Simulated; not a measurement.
# Pt3Mg3Nd3, PBE: a self-consistent calculation at fixed positions

Program: an electronic-structure code (development build), plane waves with its own PAW datasets. The cell matches entry 7222780 of the Crystallography Open Database, at 1.017 times its volume per atom.

## Input

Lengths are in Å, energies in eV and positions fractional. Keys for the starting density, mixing and convergence are left out.

```yaml
crystal:
  lattice:
    - [7.52992174, 0.0, 0.0]
    - [-3.76496087, 6.5211053, 0.0]
    - [0.0, 0.0, 4.13823904]
  atoms:
    - { symbol: Pt, position: [0.3333, 0.6667, 0.5] }
    - { symbol: Pt, position: [0.6667, 0.3333, 0.5] }
    - { symbol: Mg, position: [0.2414, 0.0, 0.5] }
    - { symbol: Mg, position: [0.7586, 0.7586, 0.5] }
    - { symbol: Mg, position: [0.0, 0.2414, 0.5] }
    - { symbol: Pt, position: [0.0, 0.0, 0.0] }
    - { symbol: Nd, position: [0.58663, 0.0, 0.0] }
    - { symbol: Nd, position: [0.41337, 0.41337, 0.0] }
    - { symbol: Nd, position: [0.0, 0.58663, 0.0] }
kpoints:
  mp_grid: { grid: [3, 3, 4], shift: [0.0, 0.0, 0.5] }
magnetization:
  spin_polarized: true
scf:
  occupations: { method: methfessel_paxton, width: 0.0656 }
hamiltonian:
  pseudopotentials: { kind: paw }
  xc: pbe
basis:
  ecutwfc: 420
```

## Result

- Free energy: -65341.1990 eV per cell, -7260.1332 eV per atom (its zero depends on the PAW datasets)
- Energy extrapolated to zero smearing: -65341.1980 eV per cell
- Valence electrons: 126
- k-points at the start of the run: 18 (the crystal's symmetry wasn't imposed)
- Spin: collinear
- Total spin moment of the cell: about 11.1 μB

Electrons near each atom are the smooth valence density's integral over a sphere (radii in Å: Pt 1.40, Mg 1.40, Nd 1.40). The spheres may overlap, only waves up to 11 Å⁻¹ are summed, and the values aren't ionic charges. The spin moments are the program's own, from other spheres that don't overlap.

| Atom | Electrons | Spin moment, μB |
|---|---|---|
| Pt 1 | 16.99 | -0.03 |
| Pt 2 | 16.99 | -0.03 |
| Mg 3 | 9.07 | 0.03 |
| Mg 4 | 9.07 | 0.03 |
| Mg 5 | 9.07 | 0.03 |
| Pt 6 | 17.04 | -0.01 |
| Nd 7 | 11.58 | 3.36 |
| Nd 8 | 11.58 | 3.35 |
| Nd 9 | 11.58 | 3.36 |

Long-wave Fourier components of the smooth valence density, as its integral over the cell times exp(-iG·r), in electrons:

| h k l | d, Å | Re | Im |
|---|---|---|---|
| 0 1 0 | 6.521 | 1.82 | 0.00 |
| 1 0 0 | 6.521 | 1.82 | 0.00 |
| 1 -1 0 | 6.521 | 1.81 | 0.00 |
| 0 0 1 | 4.138 | -10.8 | 0.00 |
| 1 1 0 | 3.765 | 21.6 | 1.35 |
| 1 -2 0 | 3.765 | 21.6 | 1.35 |
| 2 -1 0 | 3.765 | 21.6 | -1.34 |
| 0 1 1 | 3.494 | 10.8 | 0.00 |
| 0 1 -1 | 3.494 | 10.8 | 0.00 |
| 1 0 1 | 3.494 | 10.8 | 0.01 |
| 1 0 -1 | 3.494 | 10.8 | 0.01 |
| 1 -1 1 | 3.494 | 10.8 | 0.00 |
| 1 -1 -1 | 3.494 | 10.8 | 0.00 |
| 0 2 0 | 3.261 | 6.74 | 0.00 |

This state isn't known to be the ground state. An open f shell has many self-consistent states, and a run often ends in a higher one.
